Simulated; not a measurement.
# YSi2Pt2In4Sb4, a composed functional: a self-consistent calculation at fixed positions

Program: an electronic-structure code (development build), plane waves with its own PAW datasets. The cell is a stack of two films. It was generated, and needn't be a real material.

## Input

Lengths are in Å, energies in eV and positions fractional. Keys for the starting density, mixing and convergence are left out.

```yaml
crystal:
  lattice:
    - [5.071589, 0.034177, -0.061765]
    - [1.846342, -3.903733, -0.035517]
    - [-0.225456, 0.060961, 18.333861]
  atoms:
    - { symbol: "Y", position: [0.902015, 0.340082, 0.196509] }
    - { symbol: Si, position: [0.952481, 0.804967, 0.052115] }
    - { symbol: Si, position: [0.537892, 0.018715, 0.112901] }
    - { symbol: Pt, position: [0.345569, 0.595818, 0.138569] }
    - { symbol: Pt, position: [0.205213, 0.205299, 0.026702] }
    - { symbol: In, position: [0.820475, 0.932528, 0.325245] }
    - { symbol: In, position: [0.19014, 0.216394, 0.500699] }
    - { symbol: In, position: [0.529757, 0.530562, 0.676132] }
    - { symbol: In, position: [0.822362, 0.902298, 0.858577] }
    - { symbol: Sb, position: [0.162383, 0.227836, 0.371589] }
    - { symbol: Sb, position: [0.504606, 0.581066, 0.5383] }
    - { symbol: Sb, position: [0.83874, 0.902416, 0.716401] }
    - { symbol: Sb, position: [0.162688, 0.205106, 0.896294] }
kpoints:
  mp_grid: { grid: [4, 5, 1], shift: [0.0, 0.5, 0.0] }
magnetization:
  spin_polarized: false
scf:
  occupations: { method: gaussian, width: 0.0692 }
  lower_state_search: "off"
hamiltonian:
  pseudopotentials: { kind: paw }
  xc:
    exchange: { pbe: { weight: 1.0, kappa: 0.995, mu: 0.263 } }
    correlation: pbesol
basis:
  ecutwfc: 420
```

## Result

- Free energy: -79132.9401 eV per cell, -6087.1492 eV per atom (its zero depends on the PAW datasets)
- Energy extrapolated to zero smearing: -79132.9337 eV per cell
- Valence electrons: 167
- k-points at the start of the run: 11
- Spin: not polarised

Electrons near each atom are the smooth valence density's integral over a sphere (radii in Å: Y 1.40, Si 1.40, Pt 1.40, In 1.40, Sb 1.40). The spheres may overlap, only waves up to 11 Å⁻¹ are summed, and the values aren't ionic charges.

| Atom | Electrons |
|---|---|
| Y 1 | 8.85 |
| Si 2 | 3.61 |
| Si 3 | 4.17 |
| Pt 4 | 17.27 |
| Pt 5 | 17.36 |
| In 6 | 11.53 |
| In 7 | 11.76 |
| In 8 | 11.66 |
| In 9 | 11.59 |
| Sb 10 | 13.39 |
| Sb 11 | 13.33 |
| Sb 12 | 13.30 |
| Sb 13 | 13.34 |

Long-wave Fourier components of the smooth valence density, as its integral over the cell times exp(-iG·r), in electrons:

| h k l | d, Å | Re | Im |
|---|---|---|---|
| 0 0 1 | 18.329 | 6.94 | -4.18 |
| 0 0 2 | 9.165 | 6.69 | -6.98 |
| 0 0 3 | 6.110 | -3.42 | -9.33 |
| 1 0 0 | 4.599 | 11.2 | -19.1 |
| 0 0 4 | 4.582 | -14.5 | 0.36 |
| 1 0 -1 | 4.481 | 31.1 | -5.98 |
| 1 0 1 | 4.440 | -4.85 | -17.9 |
| 1 0 -2 | 4.142 | -3.14 | -72.8 |
| 1 0 2 | 4.079 | -9.74 | -7.54 |
| 0 1 0 | 3.916 | 4.27 | -16.9 |
| 1 1 0 | 3.901 | -7.37 | -6.15 |
| 0 1 -1 | 3.835 | 21.0 | -12.6 |
| 1 1 -1 | 3.834 | -2.32 | 3.11 |
| 0 1 1 | 3.824 | -3.23 | 1.61 |

This state isn't known to be the ground state.
